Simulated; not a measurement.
# KRh2Ag2, PBE with spin-orbit coupling: a self-consistent calculation at fixed positions

Program: an electronic-structure code (development build), plane waves with its own PAW datasets. The cell is a known structure type with other elements put in, then strained and with its atoms displaced. It was generated, and needn't be a real material.

## Input

Lengths are in Å, energies in eV and positions fractional. Keys for the starting density, mixing and convergence are left out.

```yaml
crystal:
  lattice:
    - [0.038856, 4.122534, 0.118426]
    - [3.992588, 0.038856, 0.07434]
    - [1.891446, 1.882718, -6.633885]
  atoms:
    - { symbol: K, position: [0.998189, 0.018893, 0.999853] }
    - { symbol: Rh, position: [0.742715, 0.238992, 0.503145], spin: 1, spin_axis: [0.26452, 0.2633, -0.92774] }
    - { symbol: Rh, position: [0.256677, 0.738412, 0.500303], spin: 1, spin_axis: [0.26452, 0.2633, -0.92774] }
    - { symbol: Ag, position: [0.367508, 0.361788, 0.273295] }
    - { symbol: Ag, position: [0.632316, 0.647358, 0.713371] }
kpoints:
  mp_grid: { grid: [5, 5, 3], shift: [0.0, 0.0, 0.0] }
magnetization:
  noncollinear: true
  spin_orbit: true
scf:
  occupations: { method: fermi_dirac }
hamiltonian:
  pseudopotentials: { kind: paw_fr }
  xc: pbe
basis:
  ecutwfc: 420
```

## Result

- Free energy: -29529.0279 eV per cell, -5905.8056 eV per atom (its zero depends on the PAW datasets)
- Energy extrapolated to zero smearing: -29528.9192 eV per cell
- Valence electrons: 81
- k-points at the start of the run: 75
- Spin: spinor wavefunctions
- Total spin moment of the cell: about (0.0, 0.0, -0.1) μB

Electrons near each atom are the smooth valence density's integral over a sphere (radii in Å: K 1.40, Rh 1.40, Ag 1.40). The spheres may overlap, only waves up to 11 Å⁻¹ are summed, and the values aren't ionic charges. The spin moments are the program's own, under a smooth weight round each atom that overlaps its neighbours', so an atom can show some of a neighbour's spin and they needn't add up to the total.

| Atom | Electrons | Spin moment (x, y, z), μB |
|---|---|---|
| K 1 | 7.85 | 0.00, 0.00, 0.00 |
| Rh 2 | 16.29 | 0.01, 0.01, -0.06 |
| Rh 3 | 16.29 | 0.01, 0.01, -0.06 |
| Ag 4 | 18.30 | 0.00, 0.00, -0.01 |
| Ag 5 | 18.41 | 0.00, 0.00, -0.01 |

Long-wave Fourier components of the smooth valence density, as its integral over the cell times exp(-iG·r), in electrons:

| h k l | d, Å | Re | Im |
|---|---|---|---|
| 0 0 1 | 6.718 | -29.6 | 0.07 |
| 1 0 0 | 4.001 | -15.0 | 0.05 |
| 1 0 1 | 3.874 | -10.6 | -0.67 |
| 0 1 0 | 3.863 | -12.2 | -0.21 |
| 0 1 1 | 3.788 | -12.6 | -0.93 |
| 0 0 2 | 3.359 | 3.45 | -2.61 |
| 1 0 -1 | 3.122 | 28.4 | -0.85 |
| 0 1 -1 | 3.034 | 27.3 | -2.21 |
| 1 0 2 | 2.948 | 26.7 | 1.96 |
| 0 1 2 | 2.927 | 25.9 | 0.60 |
| 1 1 1 | 2.891 | 8.70 | -1.47 |
| 1 -1 0 | 2.840 | 8.56 | 2.74 |
| 1 1 0 | 2.722 | 20.4 | 1.05 |
| 1 -1 -1 | 2.629 | 20.5 | -0.48 |

This state isn't known to be the ground state.
